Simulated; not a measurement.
# SeLuS2EuNa, r2SCAN +U: a self-consistent calculation at fixed positions

Program: an electronic-structure code (development build), plane waves with its own PAW datasets. The cell is a stack of two films. It was generated, and needn't be a real material.

## Input

Lengths are in Å, energies in eV and positions fractional. Keys for the starting density, mixing and convergence are left out.

```yaml
crystal:
  lattice:
    - [4.089547, -0.008978, 0.008176]
    - [2.052547, -3.547187, 0.006609]
    - [0.022011, -0.007837, 10.984323]
  atoms:
    - { symbol: Se, position: [0.071895, 0.515809, 0.219057] }
    - { symbol: Lu, position: [0.342613, 0.886002, 0.072366] }
    - { symbol: S, position: [0.386289, 0.634933, 0.587082] }
    - { symbol: S, position: [0.715675, 0.949945, 0.870031] }
    - { symbol: Eu, position: [0.058339, 0.301437, 0.717246] }
    - { symbol: Na, position: [0.701539, 0.984256, 0.404715] }
kpoints:
  mp_grid: { grid: [5, 5, 2], shift: [0.0, 0.5, 0.0] }
magnetization:
  spin_polarized: true
scf:
  occupations: { method: fermi_dirac }
hamiltonian:
  pseudopotentials: { kind: paw }
  xc: r2scan
  hubbard:
    projectors: all-electron-ortho-atomic
    sites: [{ species: Eu, l: f, u_eff: 3.37 }]
basis:
  ecutwfc: 500
```

## Result

- Free energy: -32312.8526 eV per cell, -5385.4754 eV per atom (its zero depends on the PAW datasets)
- Energy extrapolated to zero smearing: -32312.8183 eV per cell
- Valence electrons: 79
- k-points at the start of the run: 26
- Spin: collinear
- Total spin moment of the cell: about 6.9 μB

Electrons near each atom are the smooth valence density's integral over a sphere (radii in Å: Se 1.40, Lu 1.40, S 1.32, Eu 1.40, Na 1.40). The spheres may overlap, only waves up to 11 Å⁻¹ are summed, and the values aren't ionic charges. The spin moments are the program's own, from other spheres that don't overlap.

| Atom | Electrons | Spin moment, μB |
|---|---|---|
| Se 1 | 15.13 | 0.00 |
| Lu 2 | 22.67 | 0.04 |
| S 3 | 5.41 | -0.06 |
| S 4 | 5.34 | -0.03 |
| Eu 5 | 14.87 | 6.67 |
| Na 6 | 8.22 | 0.00 |

Eigenvalues of the Hubbard occupation matrices (spin up; spin down):

- Eu 5 4f: 0.80 0.99 0.99 0.99 0.99 1.00 1.00; 0.00 0.00 0.00 0.00 0.00 0.00 0.01

Long-wave Fourier components of the smooth valence density, as its integral over the cell times exp(-iG·r), in electrons:

| h k l | d, Å | Re | Im |
|---|---|---|---|
| 0 0 1 | 10.984 | 13.1 | -7.72 |
| 0 0 2 | 5.492 | -7.65 | -20.2 |
| 0 0 3 | 3.661 | 2.63 | -18.5 |
| 1 1 0 | 3.549 | -16.0 | -11.7 |
| 0 1 0 | 3.543 | 6.49 | 7.32 |
| 1 0 0 | 3.535 | 5.47 | -17.0 |
| 1 1 1 | 3.381 | 7.98 | -12.2 |
| 0 1 1 | 3.373 | 23.8 | 10.4 |
| 1 1 -1 | 3.373 | -8.09 | -20.5 |
| 0 1 -1 | 3.370 | -5.75 | 11.8 |
| 1 0 1 | 3.368 | -11.0 | -12.2 |
| 1 0 -1 | 3.362 | -0.23 | -18.5 |
| 1 1 2 | 2.986 | -6.54 | -8.76 |
| 0 1 2 | 2.979 | 28.2 | 20.9 |

This state isn't known to be the ground state.
